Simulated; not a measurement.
# Y3In3Au3, r2SCAN: a self-consistent calculation at fixed positions

Program: an electronic-structure code (development build), plane waves with its own PAW datasets. The cell is a known structure type with other elements put in, then strained and with its atoms displaced. It was generated, and needn't be a real material.

## Input

Lengths are in Å, energies in eV and positions fractional. Keys for the starting density, mixing and convergence are left out.

```yaml
crystal:
  lattice:
    - [3.87221, 6.871314, -0.0143]
    - [-3.816825, 6.839338, 0.020277]
    - [-0.017448, 0.001741, 3.784877]
  atoms:
    - { symbol: "Y", position: [0.588798, 0.422828, 0.494838] }
    - { symbol: "Y", position: [0.422422, 0.002633, 0.520588] }
    - { symbol: "Y", position: [0.999922, 0.574283, 0.523133] }
    - { symbol: In, position: [0.255803, 0.739986, 0.991184] }
    - { symbol: In, position: [0.781598, 0.000714, 0.998009] }
    - { symbol: In, position: [0.013313, 0.244827, 0.980412] }
    - { symbol: Au, position: [0.335478, 0.36428, 0.989756] }
    - { symbol: Au, position: [0.676895, 0.654468, 0.00803] }
    - { symbol: Au, position: [0.99345, 0.008853, 0.493513] }
kpoints:
  mp_grid: { grid: [3, 3, 5], shift: [0.5, 0.5, 0.0] }
magnetization:
  spin_polarized: false
scf:
  occupations: { method: methfessel_paxton, width: 0.0123 }
  lower_state_search: "off"
hamiltonian:
  pseudopotentials: { kind: paw }
  xc: r2scan
basis:
  ecutwfc: 500
```

## Result

- Free energy: -67912.0058 eV per cell, -7545.7784 eV per atom (its zero depends on the PAW datasets)
- Energy extrapolated to zero smearing: -67912.0058 eV per cell
- Valence electrons: 129
- k-points at the start of the run: 23
- Spin: not polarised

Electrons near each atom are the smooth valence density's integral over a sphere (radii in Å: Y 1.40, In 1.40, Au 1.40). The spheres may overlap, only waves up to 11 Å⁻¹ are summed, and the values aren't ionic charges.

| Atom | Electrons |
|---|---|
| Y 1 | 8.87 |
| Y 2 | 8.75 |
| Y 3 | 8.85 |
| In 4 | 11.63 |
| In 5 | 11.69 |
| In 6 | 11.64 |
| Au 7 | 18.03 |
| Au 8 | 18.01 |
| Au 9 | 18.20 |

Long-wave Fourier components of the smooth valence density, as its integral over the cell times exp(-iG·r), in electrons:

| h k l | d, Å | Re | Im |
|---|---|---|---|
| 1 1 0 | 6.855 | 9.40 | 0.48 |
| 1 0 0 | 6.730 | 7.27 | 0.75 |
| 0 1 0 | 6.683 | 0.06 | -0.09 |
| 2 1 0 | 3.943 | 24.9 | -5.74 |
| 1 2 0 | 3.914 | 25.1 | 2.02 |
| 1 -1 0 | 3.844 | 27.2 | 8.92 |
| 0 0 1 | 3.785 | 21.3 | 2.97 |
| 2 2 0 | 3.428 | 0.89 | 6.86 |
| 2 0 0 | 3.365 | 2.77 | 4.15 |
| 0 2 0 | 3.341 | 10.7 | -2.38 |
| 1 1 1 | 3.315 | -9.53 | 0.09 |
| 1 1 -1 | 3.312 | -8.52 | 3.41 |
| 1 0 -1 | 3.309 | -13.3 | -1.94 |
| 0 1 1 | 3.305 | -14.5 | 1.41 |

This state isn't known to be the ground state.
